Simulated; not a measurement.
# Sr2ZnN2, Hartree-Fock: a self-consistent calculation at fixed positions

Program: an electronic-structure code (development build), plane waves with its own PAW datasets. The cell is strained, with displaced atoms. It was generated, and needn't be a real material.

## Input

Lengths are in Å, energies in eV and positions fractional. Keys for the starting density, mixing and convergence are left out.

```yaml
crystal:
  lattice:
    - [-0.052944, 3.866126, -0.023754]
    - [3.895885, -0.052944, -0.022049]
    - [1.958445, 1.946424, -6.563907]
  atoms:
    - { symbol: Sr, position: [0.34626, 0.367201, 0.321396] }
    - { symbol: Sr, position: [0.66235, 0.656625, 0.681807] }
    - { symbol: Zn, position: [0.998186, 0.955778, 0.028664] }
    - { symbol: "N", position: [0.130967, 0.154889, 0.723404] }
    - { symbol: "N", position: [0.830702, 0.814897, 0.289595] }
kpoints:
  mp_grid: { grid: [3, 3, 2], shift: [0, 0, 0] }
magnetization:
  spin_polarized: false
scf:
  occupations: { method: fermi_dirac }
hamiltonian:
  pseudopotentials: { kind: paw }
  xc: hf
basis:
  ecutwfc: 420
```

## Result

The hybrid ran on the mesh above. Its free energy and density were then corrected to a 5×5×3 mesh, by adding the change that a PBE run showed between the two meshes.

- Free energy: -11041.5158 eV per cell, -2208.3032 eV per atom (its zero depends on the PAW datasets)
- Valence electrons: 42
- k-points at the start of the run: 10
- Spin: not polarised

Electrons near each atom are the smooth valence density's integral over a sphere (radii in Å: Sr 1.40, Zn 1.40, N 1.02). The spheres may overlap, only waves up to 11 Å⁻¹ are summed, and the values aren't ionic charges.

| Atom | Electrons |
|---|---|
| Sr 1 | 8.07 |
| Sr 2 | 8.03 |
| Zn 3 | 12.04 |
| N 4 | 4.77 |
| N 5 | 5.00 |

Long-wave Fourier components of the smooth valence density, as the integral over the cell of the density times exp(-iG·r), in electrons:

| h k l | d, Å | Re | Im |
|---|---|---|---|
| 0 0 1 | 6.540 | 1.68 | -1.72 |
| 0 1 1 | 3.744 | 10.6 | 1.70 |
| 0 1 0 | 3.721 | 6.06 | 3.49 |
| 1 0 1 | 3.719 | 8.90 | -0.91 |
| 1 0 0 | 3.694 | 8.05 | 0.90 |
| 0 0 2 | 3.270 | -5.86 | -2.34 |
| 0 1 2 | 2.921 | 11.7 | -1.63 |
| 1 0 2 | 2.910 | 10.7 | -3.49 |
| 0 1 -1 | 2.888 | 9.52 | 2.21 |
| 1 0 -1 | 2.874 | 10.7 | 0.45 |
| 1 -1 0 | 2.782 | 22.8 | -1.59 |
| 1 1 1 | 2.707 | 22.1 | 1.11 |
| 1 -1 1 | 2.560 | 2.30 | -3.47 |
| 1 -1 -1 | 2.559 | 3.40 | -0.84 |

This state isn't known to be the ground state.
